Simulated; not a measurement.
# Pt4Si4Gd2, r2SCAN: a self-consistent calculation at fixed positions

Program: an electronic-structure code (development build), plane waves with its own PAW datasets. The cell is a crystal's, with a point defect. It was generated, and needn't be a real material.

## Input

Lengths are in Å, energies in eV and positions fractional. Keys for the starting density, mixing and convergence are left out.

```yaml
crystal:
  lattice:
    - [4.143768, 0.020492, 0.021572]
    - [0.020492, 4.280273, 0.058198]
    - [0.050606, 0.136529, 10.112941]
  atoms:
    - { symbol: Pt, position: [0.106218, 0.045767, 0.008516] }
    - { symbol: Pt, position: [0.549135, 0.47047, 0.990713] }
    - { symbol: Si, position: [0.910829, 0.074485, 0.452356] }
    - { symbol: Si, position: [0.497738, 0.571747, 0.513501] }
    - { symbol: Pt, position: [0.049052, 0.490864, 0.415371] }
    - { symbol: Si, position: [0.483213, 0.042416, 0.609526] }
    - { symbol: Si, position: [0.052819, 0.526534, 0.110028] }
    - { symbol: Pt, position: [0.471922, 0.930624, 0.86013] }
    - { symbol: Gd, position: [0.974535, 0.583693, 0.725098] }
    - { symbol: Gd, position: [0.498027, 0.037142, 0.243327] }
kpoints:
  mp_grid: { grid: [4, 4, 2], shift: [0.5, 0.0, 0.0] }
magnetization:
  spin_polarized: false
scf:
  occupations: { method: gaussian, width: 0.0113 }
  lower_state_search: standard
hamiltonian:
  pseudopotentials: { kind: paw }
  xc: r2scan
basis:
  ecutwfc: 500
```

## Result

- Free energy: -71381.5491 eV per cell, -7138.1549 eV per atom (its zero depends on the PAW datasets)
- Energy extrapolated to zero smearing: -71381.5487 eV per cell
- Valence electrons: 124
- k-points at the start of the run: 16
- Spin: not polarised

Electrons near each atom are the smooth valence density's integral over a sphere (radii in Å: Pt 1.40, Si 1.40, Gd 1.40). The spheres may overlap, only waves up to 11 Å⁻¹ are summed, and the values aren't ionic charges.

| Atom | Electrons |
|---|---|
| Pt 1 | 17.61 |
| Pt 2 | 17.38 |
| Si 3 | 4.84 |
| Si 4 | 4.13 |
| Pt 5 | 17.76 |
| Si 6 | 3.65 |
| Si 7 | 3.79 |
| Pt 8 | 17.63 |
| Gd 9 | 15.88 |
| Gd 10 | 15.88 |

Long-wave Fourier components of the smooth valence density, as the integral over the cell of the density times exp(-iG·r), in electrons:

| h k l | d, Å | Re | Im |
|---|---|---|---|
| 0 0 1 | 10.110 | 21.5 | 3.65 |
| 0 0 2 | 5.055 | 11.6 | 18.1 |
| 0 1 0 | 4.279 | -0.20 | 1.95 |
| 1 0 0 | 4.144 | -3.34 | -8.74 |
| 0 1 1 | 3.979 | 4.32 | -9.49 |
| 0 1 -1 | 3.903 | 32.2 | 4.57 |
| 1 0 1 | 3.848 | -23.6 | 0.59 |
| 1 0 -1 | 3.821 | -17.5 | -8.01 |
| 0 0 3 | 3.370 | 14.9 | -5.77 |
| 0 1 2 | 3.310 | -12.5 | -8.91 |
| 0 1 -2 | 3.223 | -7.31 | -10.0 |
| 1 0 2 | 3.220 | 9.34 | -11.4 |
| 1 0 -2 | 3.189 | 2.35 | -0.65 |
| 1 1 0 | 2.991 | -22.3 | -7.39 |

This state isn't known to be the ground state. Spin polarisation was switched off, and a magnetic state may lie much lower.
